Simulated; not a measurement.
# Pr2O4, a composed functional: a self-consistent calculation at fixed positions

Program: an electronic-structure code (development build), plane waves with its own PAW datasets. The cell is a known structure type with other elements put in, at an estimated volume. It was generated, and needn't be a real material.

## Input

Lengths are in Å, energies in eV and positions fractional. Keys for the starting density, mixing and convergence are left out.

```yaml
crystal:
  lattice:
    - [5.173925, 0.0, 0.0]
    - [0.0, 5.173925, 0.0]
    - [0.0, 0.0, 3.627525]
  atoms:
    - { symbol: Pr, position: [0.0, 0.0, 0.0] }
    - { symbol: Pr, position: [0.5, 0.5, 0.5] }
    - { symbol: O, position: [0.3077, 0.3077, 0.0] }
    - { symbol: O, position: [0.1923, 0.8077, 0.5] }
    - { symbol: O, position: [0.6923, 0.6923, 0.0] }
    - { symbol: O, position: [0.8077, 0.1923, 0.5] }
kpoints:
  mp_grid: { grid: [4, 4, 5], shift: [0.5, 0.5, 0.0] }
magnetization:
  spin_polarized: false
scf:
  occupations: { method: fermi_dirac, width: 0.0183 }
  lower_state_search: standard
hamiltonian:
  pseudopotentials: { kind: paw }
  xc: { exchange: r2scan, correlation: pbe }
basis:
  ecutwfc: 500
```

## Result

- Free energy: -16177.6233 eV per cell, -2696.2705 eV per atom (its zero depends on the PAW datasets)
- Energy extrapolated to zero smearing: -16177.6032 eV per cell
- Valence electrons: 50
- k-points at the start of the run: 9
- Spin: not polarised

Electrons near each atom are the smooth valence density's integral over a sphere (radii in Å: Pr 1.40, O 0.95). The spheres may overlap, only waves up to 11 Å⁻¹ are summed, and the values aren't ionic charges.

| Atom | Electrons |
|---|---|
| Pr 1 | 10.45 |
| Pr 2 | 10.45 |
| O 3 | 5.69 |
| O 4 | 5.69 |
| O 5 | 5.69 |
| O 6 | 5.69 |

Long-wave Fourier components of the smooth valence density, as its integral over the cell times exp(-iG·r), in electrons:

| h k l | d, Å | Re | Im |
|---|---|---|---|
| 1 1 0 | 3.659 | 16.5 | 0.00 |
| 1 -1 0 | 3.659 | 16.5 | 0.00 |
| 0 1 1 | 2.970 | 4.39 | 0.00 |
| 0 1 -1 | 2.970 | 4.39 | 0.00 |
| 1 0 1 | 2.970 | 4.39 | 0.00 |
| 1 0 -1 | 2.970 | 4.39 | 0.00 |
| 0 2 0 | 2.587 | -3.37 | 0.00 |
| 2 0 0 | 2.587 | -3.37 | 0.00 |
| 1 1 1 | 2.576 | -14.2 | 0.00 |
| 1 1 -1 | 2.576 | -14.2 | 0.00 |
| 1 -1 1 | 2.576 | 14.2 | 0.00 |
| 1 -1 -1 | 2.576 | 14.2 | 0.00 |
| 1 2 0 | 2.314 | 9.04 | 0.00 |
| 1 -2 0 | 2.314 | -9.04 | 0.00 |

This state isn't known to be the ground state.
